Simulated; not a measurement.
# P8V2, PBE: a self-consistent calculation at fixed positions

Program: an electronic-structure code (development build), plane waves with its own PAW datasets. The cell is strained, with displaced atoms. It was generated, and needn't be a real material.

## Input

Lengths are in Å, energies in eV and positions fractional. Keys for the starting density, mixing and convergence are left out.

```yaml
crystal:
  lattice:
    - [5.135529, -0.177519, 0.064133]
    - [2.753368, -5.548878, 0.099425]
    - [1.978228, -0.003402, -5.266912]
  atoms:
    - { symbol: P, position: [0.486841, 0.558692, 0.814607] }
    - { symbol: P, position: [0.922604, 0.553566, 0.711366] }
    - { symbol: P, position: [0.482115, 0.464691, 0.177937] }
    - { symbol: P, position: [0.05701, 0.438934, 0.321278] }
    - { symbol: V, position: [0.11418, 0.820296, 0.726265] }
    - { symbol: V, position: [0.980214, 0.09779, 0.253451] }
    - { symbol: P, position: [0.38766, 0.840419, 0.294151] }
    - { symbol: P, position: [0.7543, 0.863177, 0.201913] }
    - { symbol: P, position: [0.603152, 0.165854, 0.699026] }
    - { symbol: P, position: [0.179613, 0.179174, 0.85893] }
kpoints:
  mp_grid: { grid: [4, 4, 4], shift: [0.0, 0.0, 0.0] }
magnetization:
  spin_polarized: false
scf:
  occupations: { method: fermi_dirac }
  lower_state_search: "off"
hamiltonian:
  pseudopotentials: { kind: paw }
  xc: pbe
basis:
  ecutwfc: 420
```

## Result

- Free energy: -11868.9535 eV per cell, -1186.8954 eV per atom (its zero depends on the PAW datasets)
- Energy extrapolated to zero smearing: -11868.8788 eV per cell
- Valence electrons: 66
- k-points at the start of the run: 36
- Spin: not polarised

Electrons near each atom are the smooth valence density's integral over a sphere (radii in Å: P 1.39, V 1.40). The spheres may overlap, only waves up to 11 Å⁻¹ are summed, and the values aren't ionic charges.

| Atom | Electrons |
|---|---|
| P 1 | 5.64 |
| P 2 | 5.14 |
| P 3 | 5.11 |
| P 4 | 4.91 |
| V 5 | 12.82 |
| V 6 | 13.00 |
| P 7 | 5.75 |
| P 8 | 5.10 |
| P 9 | 4.88 |
| P 10 | 5.11 |

Long-wave Fourier components of the smooth valence density, as its integral over the cell times exp(-iG·r), in electrons:

| h k l | d, Å | Re | Im |
|---|---|---|---|
| 0 1 0 | 5.449 | 8.02 | 3.45 |
| 0 0 1 | 5.290 | -0.12 | -0.48 |
| 1 1 0 | 4.532 | 15.2 | -1.50 |
| 1 0 0 | 4.295 | 14.1 | -5.65 |
| 1 1 1 | 4.133 | -8.16 | -0.46 |
| 1 0 1 | 4.002 | 3.55 | -1.70 |
| 0 1 -1 | 3.842 | 8.61 | 3.31 |
| 0 1 1 | 3.751 | -10.2 | -6.54 |
| 1 1 -1 | 3.011 | 7.46 | -1.39 |
| 1 2 0 | 3.008 | 4.11 | 1.52 |
| 1 0 -1 | 2.918 | -8.05 | 1.82 |
| 1 2 1 | 2.863 | -22.5 | -4.01 |
| 1 -1 0 | 2.805 | 4.15 | -1.06 |
| 1 -1 1 | 2.735 | 19.4 | -6.53 |

This state isn't known to be the ground state.
